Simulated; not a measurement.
# Bi8O2, r2SCAN: a self-consistent calculation at fixed positions

Program: an electronic-structure code (development build), plane waves with its own PAW datasets. The cell is a known structure type with other elements put in, at an estimated volume. It was generated, and needn't be a real material.

## Input

Lengths are in Å, energies in eV and positions fractional. Keys for the starting density, mixing and convergence are left out.

```yaml
crystal:
  lattice:
    - [-4.208201, 4.208201, 3.758094]
    - [4.208201, -4.208201, 3.758094]
    - [4.208201, 4.208201, -3.758094]
  atoms:
    - { symbol: Bi, position: [0.352, 0.795, 0.557] }
    - { symbol: Bi, position: [0.795, 0.738, 0.443] }
    - { symbol: Bi, position: [0.738, 0.795, 0.943] }
    - { symbol: Bi, position: [0.795, 0.352, 0.057] }
    - { symbol: Bi, position: [0.648, 0.205, 0.443] }
    - { symbol: Bi, position: [0.205, 0.648, 0.943] }
    - { symbol: Bi, position: [0.262, 0.205, 0.057] }
    - { symbol: Bi, position: [0.205, 0.262, 0.557] }
    - { symbol: O, position: [0.125, 0.875, 0.25] }
    - { symbol: O, position: [0.875, 0.125, 0.75] }
kpoints:
  mp_grid: { grid: [3, 3, 3], shift: [0.5, 0.5, 0.5] }
magnetization:
  spin_polarized: false
scf:
  occupations: { method: fermi_dirac }
  lower_state_search: "off"
hamiltonian:
  pseudopotentials: { kind: paw }
  xc: r2scan
total_charge: -1
basis:
  ecutwfc: 500
```

## Result

- Free energy: -100407.1069 eV per cell, -10040.7107 eV per atom (its zero depends on the PAW datasets)
- Energy extrapolated to zero smearing: -100406.9830 eV per cell
- Valence electrons: 133
- k-points at the start of the run: 6
- Spin: not polarised

Electrons near each atom are the smooth valence density's integral over a sphere (radii in Å: Bi 1.40, O 0.95). The spheres may overlap, only waves up to 11 Å⁻¹ are summed, and the values aren't ionic charges.

| Atom | Electrons |
|---|---|
| Bi 1 | 12.75 |
| Bi 2 | 12.75 |
| Bi 3 | 12.75 |
| Bi 4 | 12.75 |
| Bi 5 | 12.75 |
| Bi 6 | 12.75 |
| Bi 7 | 12.75 |
| Bi 8 | 12.75 |
| O 9 | 5.52 |
| O 10 | 5.52 |

Long-wave Fourier components of the smooth valence density, as its integral over the cell times exp(-iG·r), in electrons:

| h k l | d, Å | Re | Im |
|---|---|---|---|
| 0 1 0 | 5.606 | 5.07 | 0.00 |
| 0 1 -1 | 5.606 | -5.07 | 0.00 |
| 1 0 0 | 5.606 | 5.07 | 0.00 |
| 1 0 -1 | 5.606 | 5.07 | 0.00 |
| 1 -1 1 | 4.208 | -20.7 | 0.00 |
| 1 -1 -1 | 4.208 | 20.7 | 0.00 |
| 1 -2 0 | 3.365 | 12.4 | 0.00 |
| 0 1 1 | 3.365 | -12.4 | 0.00 |
| 0 1 -2 | 3.365 | 12.4 | 0.00 |
| 1 0 1 | 3.365 | 12.4 | 0.00 |
| 1 0 -2 | 3.365 | 12.4 | 0.00 |
| 1 -2 1 | 3.365 | 12.4 | 0.00 |
| 2 -1 0 | 3.365 | 12.4 | 0.00 |
| 2 -1 -1 | 3.365 | -12.4 | 0.00 |

This state isn't known to be the ground state.
